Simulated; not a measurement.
# S6Er2Ba2Ag2, PBE: a self-consistent calculation at fixed positions

Program: an electronic-structure code (development build), plane waves with its own PAW datasets. The cell is a crystal's, with a point defect. It was generated, and needn't be a real material. It carries a charge of +2 e.

## Input

Lengths are in Å, energies in eV and positions fractional. Keys for the starting density, mixing and convergence are left out.

```yaml
crystal:
  lattice:
    - [0.005888, 4.094793, -0.006048]
    - [8.868732, -2.034679, -0.015787]
    - [2.01064, 0.015336, -8.47448]
  atoms:
    - { symbol: S, position: [0.48981, 0.991717, 0.500163] }
    - { symbol: S, position: [0.653557, 0.350488, 0.702216] }
    - { symbol: S, position: [0.325572, 0.642868, 0.302776] }
    - { symbol: S, position: [0.029644, 0.998317, 0.998412] }
    - { symbol: S, position: [0.332447, 0.657084, 0.865173] }
    - { symbol: S, position: [0.673816, 0.334655, 0.13365] }
    - { symbol: Er, position: [0.142404, 0.284199, 0.431971] }
    - { symbol: Ba, position: [0.858855, 0.727824, 0.558534] }
    - { symbol: Ag, position: [0.530815, 0.025912, 0.789915] }
    - { symbol: Ag, position: [0.478917, 0.975285, 0.198685] }
    - { symbol: Ba, position: [0.157786, 0.321568, 0.929092] }
    - { symbol: Er, position: [0.832023, 0.674977, 0.08454] }
kpoints:
  mp_grid: { grid: [5, 2, 2], shift: [0.0, 0.0, 0.0] }
magnetization:
  spin_polarized: false
scf:
  occupations: { method: fermi_dirac }
  lower_state_search: "off"
hamiltonian:
  pseudopotentials: { kind: paw }
  xc: pbe
total_charge: 2
basis:
  ecutwfc: 420
```

## Result

- Free energy: -56695.4810 eV per cell, -4724.6234 eV per atom (its zero depends on the PAW datasets)
- Energy extrapolated to zero smearing: -56694.7928 eV per cell
- Valence electrons: 136
- k-points at the start of the run: 12
- Spin: not polarised

Electrons near each atom are the smooth valence density's integral over a sphere (radii in Å: S 1.32, Er 1.40, Ba 1.40, Ag 1.40). The spheres may overlap, only waves up to 11 Å⁻¹ are summed, and the values aren't ionic charges.

| Atom | Electrons |
|---|---|
| S 1 | 5.17 |
| S 2 | 5.19 |
| S 3 | 5.22 |
| S 4 | 5.23 |
| S 5 | 5.17 |
| S 6 | 5.23 |
| Er 7 | 19.62 |
| Ba 8 | 7.31 |
| Ag 9 | 17.79 |
| Ag 10 | 17.81 |
| Ba 11 | 7.55 |
| Er 12 | 19.80 |

Long-wave Fourier components of the smooth valence density, as the integral over the cell of the density times exp(-iG·r), in electrons:

| h k l | d, Å | Re | Im |
|---|---|---|---|
| 0 1 0 | 8.628 | 15.2 | -1.10 |
| 0 0 1 | 8.470 | 12.8 | -11.6 |
| 0 1 1 | 6.901 | 9.70 | 23.6 |
| 0 1 -1 | 5.444 | -5.32 | 14.2 |
| 0 2 0 | 4.314 | -3.47 | -3.88 |
| 0 2 1 | 4.267 | 15.3 | -4.81 |
| 0 0 2 | 4.235 | 2.43 | -3.04 |
| 0 1 2 | 4.209 | 4.70 | -1.34 |
| 1 0 0 | 3.986 | -12.0 | 0.91 |
| 1 -1 0 | 3.982 | -10.3 | -0.24 |
| 1 0 1 | 3.688 | -8.09 | 9.87 |
| 1 -1 -1 | 3.677 | -4.32 | -10.3 |
| 1 -1 1 | 3.535 | -5.52 | -22.7 |
| 1 0 -1 | 3.530 | -1.72 | 23.0 |

This state isn't known to be the ground state. Spin polarisation was switched off, and a magnetic state may lie much lower.
